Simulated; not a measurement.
# F5NaBiCs2, r2SCAN with spin-orbit coupling: a self-consistent calculation at fixed positions

Program: an electronic-structure code (development build), plane waves with its own PAW datasets. The cell is a crystal's, with a point defect. It was generated, and needn't be a real material.

## Input

Lengths are in Å, energies in eV and positions fractional. Keys for the starting density, mixing and convergence are left out.

```yaml
crystal:
  lattice:
    - [-0.003593, 4.483916, 4.546831]
    - [4.347071, -0.003848, 4.547086]
    - [4.395176, 4.532276, -0.051953]
  atoms:
    - { symbol: F, position: [0.25583, 0.747079, 0.231837] }
    - { symbol: F, position: [0.256851, 0.777154, 0.766419] }
    - { symbol: F, position: [0.730235, 0.263955, 0.764008] }
    - { symbol: F, position: [0.218468, 0.206961, 0.800656] }
    - { symbol: F, position: [0.758415, 0.762189, 0.271722] }
    - { symbol: Na, position: [0.553666, 0.479501, 0.461844] }
    - { symbol: Bi, position: [0.964757, 0.981551, 0.988111] }
    - { symbol: Cs, position: [0.234184, 0.262259, 0.249482] }
    - { symbol: Cs, position: [0.767213, 0.74523, 0.759693] }
kpoints:
  mp_grid: { grid: [4, 4, 4], shift: [0.0, 0.5, 0.0] }
magnetization:
  noncollinear: true
  spin_orbit: true
scf:
  occupations: { method: fermi_dirac, width: 0.0317 }
hamiltonian:
  pseudopotentials: { kind: paw_fr }
  xc: r2scan
total_charge: -1
basis:
  ecutwfc: 500
```

## Result

- Free energy: -29257.7154 eV per cell, -3250.8573 eV per atom (its zero depends on the PAW datasets)
- Energy extrapolated to zero smearing: -29257.7154 eV per cell
- Valence electrons: 78
- k-points at the start of the run: 32
- Spin: spinor wavefunctions, with every site's spin moment under 0.01 μB

Electrons near each atom are the smooth valence density's integral over a sphere (radii in Å: F 0.96, Na 1.40, Bi 1.40, Cs 1.40). The spheres may overlap, only waves up to 11 Å⁻¹ are summed, and the values aren't ionic charges.

| Atom | Electrons |
|---|---|
| F 1 | 6.72 |
| F 2 | 6.84 |
| F 3 | 6.79 |
| F 4 | 6.75 |
| F 5 | 6.83 |
| Na 6 | 8.36 |
| Bi 7 | 13.34 |
| Cs 8 | 6.74 |
| Cs 9 | 6.75 |

Long-wave Fourier components of the smooth valence density, as its integral over the cell times exp(-iG·r), in electrons:

| h k l | d, Å | Re | Im |
|---|---|---|---|
| 0 0 1 | 5.234 | 7.64 | 5.09 |
| 1 0 0 | 5.159 | 5.53 | -1.15 |
| 0 1 0 | 5.158 | 5.87 | 6.89 |
| 1 1 1 | 5.154 | 7.55 | 10.2 |
| 1 1 0 | 4.572 | 14.3 | -0.95 |
| 1 0 1 | 4.510 | 13.8 | -0.85 |
| 0 1 1 | 4.372 | 26.0 | 4.96 |
| 0 1 -1 | 3.229 | 6.07 | -3.75 |
| 2 1 1 | 3.193 | 3.00 | -0.38 |
| 1 0 -1 | 3.178 | 15.5 | -5.49 |
| 1 1 2 | 3.155 | 14.6 | 3.77 |
| 1 2 1 | 3.142 | 15.8 | 6.69 |
| 1 -1 0 | 3.124 | 15.1 | -3.79 |
| 1 1 -1 | 2.762 | -1.53 | -1.90 |

This state isn't known to be the ground state.
